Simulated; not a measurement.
# Tl3Ga, ωPBEh: a self-consistent calculation at fixed positions

Program: an electronic-structure code (development build), plane waves with its own PAW datasets. The cell is a known structure type with other elements put in, at an estimated volume. It was generated, and needn't be a real material.

## Input

Lengths are in Å, energies in eV and positions fractional. Keys for the starting density, mixing and convergence are left out.

```yaml
crystal:
  lattice:
    - [5.355015, 0.0, 0.0]
    - [0.0, 5.355015, 0.0]
    - [0.0, 0.0, 5.355015]
  atoms:
    - { symbol: Tl, position: [0.0, 0.5, 0.5] }
    - { symbol: Tl, position: [0.5, 0.0, 0.5] }
    - { symbol: Tl, position: [0.5, 0.5, 0.0] }
    - { symbol: Ga, position: [0.0, 0.0, 0.0] }
kpoints:
  mp_grid: { grid: [2, 2, 2], shift: [0, 0, 0] }
magnetization:
  spin_polarized: false
scf:
  occupations: { method: gaussian, width: 0.0205 }
hamiltonian:
  pseudopotentials: { kind: paw }
  xc: wpbeh
basis:
  ecutwfc: 420
```

## Result

The hybrid ran on the mesh above. Its free energy and density were then corrected to a 4×4×4 mesh, by adding the change that a PBE run showed between the two meshes.

- Free energy: -38089.0984 eV per cell, -9522.2746 eV per atom (its zero depends on the PAW datasets)
- Valence electrons: 52
- k-points at the start of the run: 4
- Spin: not polarised

Electrons near each atom are the smooth valence density's integral over a sphere (radii in Å: Tl 1.40, Ga 1.40). The spheres may overlap, only waves up to 11 Å⁻¹ are summed, and the values aren't ionic charges.

| Atom | Electrons |
|---|---|
| Tl 1 | 11.14 |
| Tl 2 | 11.14 |
| Tl 3 | 11.14 |
| Ga 4 | 11.46 |

Long-wave Fourier components of the smooth valence density, as its integral over the cell times exp(-iG·r), in electrons:

| h k l | d, Å | Re | Im |
|---|---|---|---|
| 0 0 1 | 5.355 | 0.92 | 0.00 |
| 0 1 0 | 5.355 | 0.92 | 0.00 |
| 1 0 0 | 5.355 | 0.92 | 0.00 |
| 0 1 1 | 3.787 | 1.55 | 0.00 |
| 0 1 -1 | 3.787 | 1.55 | 0.00 |
| 1 0 1 | 3.787 | 1.55 | 0.00 |
| 1 0 -1 | 3.787 | 1.55 | 0.00 |
| 1 1 0 | 3.787 | 1.55 | 0.00 |
| 1 -1 0 | 3.787 | 1.55 | 0.00 |
| 1 1 1 | 3.092 | 30.4 | 0.00 |
| 1 1 -1 | 3.092 | 30.4 | 0.00 |
| 1 -1 1 | 3.092 | 30.4 | 0.00 |
| 1 -1 -1 | 3.092 | 30.4 | 0.00 |
| 0 0 2 | 2.678 | 26.5 | 0.00 |

This state isn't known to be the ground state.
